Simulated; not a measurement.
# K4Pb2Cd2, a composed functional: a self-consistent calculation at fixed positions

Program: an electronic-structure code (development build), plane waves with its own PAW datasets. The cell is strained, with displaced atoms. It was generated, and needn't be a real material.

## Input

Lengths are in Å, energies in eV and positions fractional. Keys for the starting density, mixing and convergence are left out.

```yaml
crystal:
  lattice:
    - [-6.375526, 0.005519, 0.00156]
    - [0.002352, -4.258492, 5.435929]
    - [-0.004998, 4.261186, 5.438044]
  atoms:
    - { symbol: K, position: [0.746495, 0.327083, 0.014576] }
    - { symbol: K, position: [0.218809, 0.018637, 0.3181] }
    - { symbol: K, position: [0.752698, 0.960305, 0.687544] }
    - { symbol: K, position: [0.247005, 0.690237, 0.95082] }
    - { symbol: Pb, position: [0.737978, 0.781548, 0.228305] }
    - { symbol: Pb, position: [0.258707, 0.230783, 0.747731] }
    - { symbol: Cd, position: [0.01119, 0.492216, 0.485224] }
    - { symbol: Cd, position: [0.51465, 0.488909, 0.496422] }
kpoints:
  mp_grid: { grid: [3, 3, 3], shift: [0.5, 0.0, 0.0] }
magnetization:
  spin_polarized: false
scf:
  occupations: { method: gaussian, width: 0.0119 }
  lower_state_search: "off"
hamiltonian:
  pseudopotentials: { kind: paw }
  xc: { exchange: r2scan, correlation: pbesol }
basis:
  ecutwfc: 500
```

## Result

- Free energy: -46609.8198 eV per cell, -5826.2275 eV per atom (its zero depends on the PAW datasets)
- Energy extrapolated to zero smearing: -46609.8198 eV per cell
- Valence electrons: 104
- k-points at the start of the run: 14
- Spin: not polarised

Electrons near each atom are the smooth valence density's integral over a sphere (radii in Å: K 1.40, Pb 1.40, Cd 1.40). The spheres may overlap, only waves up to 11 Å⁻¹ are summed, and the values aren't ionic charges.

| Atom | Electrons |
|---|---|
| K 1 | 7.83 |
| K 2 | 7.84 |
| K 3 | 7.84 |
| K 4 | 7.83 |
| Pb 5 | 12.13 |
| Pb 6 | 12.17 |
| Cd 7 | 18.74 |
| Cd 8 | 18.77 |

Long-wave Fourier components of the smooth valence density, as its integral over the cell times exp(-iG·r), in electrons:

| h k l | d, Å | Re | Im |
|---|---|---|---|
| 0 0 1 | 6.708 | -26.1 | -0.28 |
| 0 1 0 | 6.705 | -23.9 | -0.96 |
| 1 0 0 | 6.375 | 0.02 | 0.52 |
| 0 1 1 | 5.437 | 41.1 | 4.07 |
| 1 0 1 | 4.625 | 11.0 | -0.32 |
| 1 -1 0 | 4.623 | 12.4 | -0.52 |
| 1 1 0 | 4.618 | -10.1 | 0.02 |
| 1 0 -1 | 4.617 | -12.3 | 3.66 |
| 0 1 -1 | 4.260 | 6.66 | 2.55 |
| 1 1 1 | 4.138 | -0.23 | 0.38 |
| 1 -1 -1 | 4.136 | -3.81 | 0.38 |
| 1 -1 1 | 3.545 | -17.4 | 0.18 |
| 1 1 -1 | 3.539 | 19.0 | -0.47 |
| 0 0 2 | 3.354 | 14.6 | 3.29 |

This state isn't known to be the ground state.
